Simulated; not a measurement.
# TiCd, r2SCAN0: a self-consistent calculation at fixed positions

Program: an electronic-structure code (development build), plane waves with its own PAW datasets. The cell is a known structure type with other elements put in, at an estimated volume. It was generated, and needn't be a real material.

## Input

Lengths are in Å, energies in eV and positions fractional. Keys for the starting density, mixing and convergence are left out.

```yaml
crystal:
  lattice:
    - [3.421691, 0.0, 0.0]
    - [0.0, 3.421691, 0.0]
    - [0.0, 0.0, 3.421691]
  atoms:
    - { symbol: Ti, position: [0.5, 0.5, 0.5] }
    - { symbol: Cd, position: [0.0, 0.0, 0.0] }
kpoints:
  mp_grid: { grid: [3, 3, 3], shift: [0, 0, 0] }
magnetization:
  spin_polarized: false
scf:
  occupations: { method: fermi_dirac }
hamiltonian:
  pseudopotentials: { kind: paw }
  xc: r2scan0
basis:
  ecutwfc: 500
```

## Result

The hybrid ran on the mesh above. Its free energy and density were then corrected to a 5×5×5 mesh, by adding the change that an r2SCAN run showed between the two meshes.

- Free energy: -10770.4479 eV per cell, -5385.2240 eV per atom (its zero depends on the PAW datasets)
- Valence electrons: 32
- k-points at the start of the run: 4
- Spin: not polarised

Electrons near each atom are the smooth valence density's integral over a sphere (radii in Å: Ti 1.40, Cd 1.40). The spheres may overlap, only waves up to 11 Å⁻¹ are summed, and the values aren't ionic charges.

| Atom | Electrons |
|---|---|
| Ti 1 | 10.49 |
| Cd 2 | 18.92 |

Long-wave Fourier components of the smooth valence density, as the integral over the cell of the density times exp(-iG·r), in electrons:

| h k l | d, Å | Re | Im |
|---|---|---|---|
| 0 0 1 | 3.422 | 6.74 | 0.00 |
| 0 1 0 | 3.422 | 6.74 | 0.00 |
| 1 0 0 | 3.422 | 6.74 | 0.00 |
| 0 1 1 | 2.420 | 17.2 | 0.00 |
| 0 1 -1 | 2.420 | 17.2 | 0.00 |
| 1 0 1 | 2.420 | 17.2 | 0.00 |
| 1 0 -1 | 2.420 | 17.2 | 0.00 |
| 1 1 0 | 2.420 | 17.2 | 0.00 |
| 1 -1 0 | 2.420 | 17.2 | 0.00 |
| 1 1 1 | 1.976 | 4.35 | 0.00 |
| 1 1 -1 | 1.976 | 4.35 | 0.00 |
| 1 -1 1 | 1.976 | 4.35 | 0.00 |
| 1 -1 -1 | 1.976 | 4.35 | 0.00 |
| 0 0 2 | 1.711 | 11.4 | 0.00 |

This state isn't known to be the ground state.
